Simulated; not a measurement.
# Rh4As8, a composed functional: a self-consistent calculation at fixed positions

Program: an electronic-structure code (development build), plane waves with its own PAW datasets. The cell is a known structure type with other elements put in, then strained and with its atoms displaced. It was generated, and needn't be a real material.

## Input

Lengths are in Å, energies in eV and positions fractional. Keys for the starting density, mixing and convergence are left out.

```yaml
crystal:
  lattice:
    - [5.940639, -0.021469, -0.000593]
    - [-0.021469, 5.972579, -0.041917]
    - [-0.000593, -0.041917, 5.902375]
  atoms:
    - { symbol: Rh, position: [0.011636, 0.001028, 0.005047] }
    - { symbol: Rh, position: [0.499158, 0.983338, 0.466903] }
    - { symbol: Rh, position: [0.518809, 0.487912, 0.995338] }
    - { symbol: Rh, position: [0.996722, 0.531823, 0.478171] }
    - { symbol: As, position: [0.41368, 0.373331, 0.365088] }
    - { symbol: As, position: [0.133862, 0.632165, 0.891133] }
    - { symbol: As, position: [0.865679, 0.106376, 0.61191] }
    - { symbol: As, position: [0.616778, 0.898544, 0.113736] }
    - { symbol: As, position: [0.615128, 0.615849, 0.647445] }
    - { symbol: As, position: [0.879103, 0.40015, 0.103953] }
    - { symbol: As, position: [0.110266, 0.891885, 0.349981] }
    - { symbol: As, position: [0.406357, 0.103288, 0.866253] }
kpoints:
  mp_grid: { grid: [3, 3, 3], shift: [0.5, 0.5, 0.0] }
magnetization:
  spin_polarized: false
scf:
  occupations: { method: methfessel_paxton, width: 0.0155 }
  lower_state_search: "off"
hamiltonian:
  pseudopotentials: { kind: paw }
  xc: { exchange: rpbe, correlation: none }
basis:
  ecutwfc: 420
```

## Result

- Free energy: -63922.9351 eV per cell, -5326.9113 eV per atom (its zero depends on the PAW datasets)
- Energy extrapolated to zero smearing: -63922.9350 eV per cell
- Valence electrons: 188
- k-points at the start of the run: 14
- Spin: not polarised

Electrons near each atom are the smooth valence density's integral over a sphere (radii in Å: Rh 1.40, As 1.40). The spheres may overlap, only waves up to 11 Å⁻¹ are summed, and the values aren't ionic charges.

| Atom | Electrons |
|---|---|
| Rh 1 | 16.66 |
| Rh 2 | 16.69 |
| Rh 3 | 16.77 |
| Rh 4 | 16.38 |
| As 5 | 14.18 |
| As 6 | 14.23 |
| As 7 | 14.10 |
| As 8 | 14.47 |
| As 9 | 14.30 |
| As 10 | 14.36 |
| As 11 | 14.50 |
| As 12 | 14.30 |

Long-wave Fourier components of the smooth valence density, as the integral over the cell of the density times exp(-iG·r), in electrons:

| h k l | d, Å | Re | Im |
|---|---|---|---|
| 0 1 0 | 5.972 | 3.35 | 4.65 |
| 1 0 0 | 5.941 | -4.62 | 5.04 |
| 0 0 1 | 5.902 | 5.47 | -5.16 |
| 0 1 -1 | 4.228 | -1.02 | 1.37 |
| 1 -1 0 | 4.227 | -3.40 | -8.83 |
| 1 1 0 | 4.197 | 3.29 | 3.01 |
| 1 0 -1 | 4.188 | 2.40 | 2.15 |
| 1 0 1 | 4.186 | -1.79 | -4.82 |
| 0 1 1 | 4.168 | -3.02 | -3.64 |
| 1 -1 1 | 3.453 | 6.27 | 0.15 |
| 1 1 -1 | 3.437 | 11.6 | -5.24 |
| 1 -1 -1 | 3.421 | 14.2 | -3.65 |
| 1 1 1 | 3.404 | 15.5 | -0.82 |
| 0 2 0 | 2.986 | 54.8 | -0.86 |

This state isn't known to be the ground state.
